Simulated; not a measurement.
# Mn2O6Co2, a composed functional: a self-consistent calculation at fixed positions

Program: an electronic-structure code (development build), plane waves with its own PAW datasets. The cell is a slab in vacuum. It was generated, and needn't be a real material.

## Input

Lengths are in Å, energies in eV and positions fractional. Keys for the starting density, mixing and convergence are left out.

```yaml
crystal:
  lattice:
    - [3.370875, 0.0, 0.0]
    - [-0.113156, 3.450755, 0.0]
    - [0.0, 0.0, 22.21741398]
  atoms:
    - { symbol: Mn, position: [0.00119, 0.013068, 0.38258278] }
    - { symbol: Mn, position: [0.003533, 0.06096, 0.52981148] }
    - { symbol: O, position: [0.520239, 0.511574, 0.38388104] }
    - { symbol: O, position: [0.546105, 0.543301, 0.53755957] }
    - { symbol: O, position: [0.031732, 0.565131, 0.4534135] }
    - { symbol: O, position: [0.970861, 0.622123, 0.61078911] }
    - { symbol: O, position: [0.509587, 0.003273, 0.4589534] }
    - { symbol: O, position: [0.56775, 0.091361, 0.61156842] }
    - { symbol: Co, position: [0.509747, 0.532839, 0.45575849] }
    - { symbol: Co, position: [0.531591, 0.588055, 0.61741722] }
kpoints:
  mp_grid: { grid: [5, 5, 1], shift: [0.0, 0.5, 0.0] }
magnetization:
  spin_polarized: false
scf:
  occupations: { method: fermi_dirac, width: 0.0345 }
  lower_state_search: "off"
hamiltonian:
  pseudopotentials: { kind: paw }
  xc:
    exchange: { pbe: { weight: 1.0, kappa: 0.658, mu: 0.1169 } }
    correlation: pbe
efield:
  axis: 3
  dipole_correction: true
basis:
  ecutwfc: 420
```

## Result

- Free energy: -21226.0203 eV per cell, -2122.6020 eV per atom (its zero depends on the PAW datasets)
- Energy extrapolated to zero smearing: -21225.9813 eV per cell
- Valence electrons: 100
- k-points at the start of the run: 13
- Spin: not polarised

Electrons near each atom are the smooth valence density's integral over a sphere (radii in Å: Mn 1.40, O 0.95, Co 1.39). The spheres may overlap, only waves up to 11 Å⁻¹ are summed, and the values aren't ionic charges.

| Atom | Electrons |
|---|---|
| Mn 1 | 13.95 |
| Mn 2 | 14.07 |
| O 3 | 5.72 |
| O 4 | 5.70 |
| O 5 | 5.88 |
| O 6 | 5.94 |
| O 7 | 5.84 |
| O 8 | 5.74 |
| Co 9 | 21.14 |
| Co 10 | 19.93 |

Long-wave Fourier components of the smooth valence density, as its integral over the cell times exp(-iG·r), in electrons:

| h k l | d, Å | Re | Im |
|---|---|---|---|
| 0 0 1 | 22.217 | -85.2 | 1.35 |
| 0 0 2 | 11.109 | 48.4 | -0.88 |
| 0 0 3 | 7.406 | -7.61 | -2.20 |
| 0 0 4 | 5.554 | -19.1 | 7.12 |
| 0 0 5 | 4.444 | 23.4 | -11.8 |
| 0 0 6 | 3.703 | -10.0 | 14.0 |
| 0 1 0 | 3.451 | -11.1 | 8.69 |
| 0 1 1 | 3.410 | 5.85 | -13.6 |
| 0 1 -1 | 3.410 | 13.2 | 0.15 |
| 1 0 0 | 3.369 | -12.9 | 7.17 |
| 1 0 1 | 3.331 | 7.41 | -13.8 |
| 1 0 -1 | 3.331 | 14.2 | 2.48 |
| 0 1 2 | 3.295 | -0.73 | 9.87 |
| 0 1 -2 | 3.295 | -10.0 | -6.26 |

This state isn't known to be the ground state.
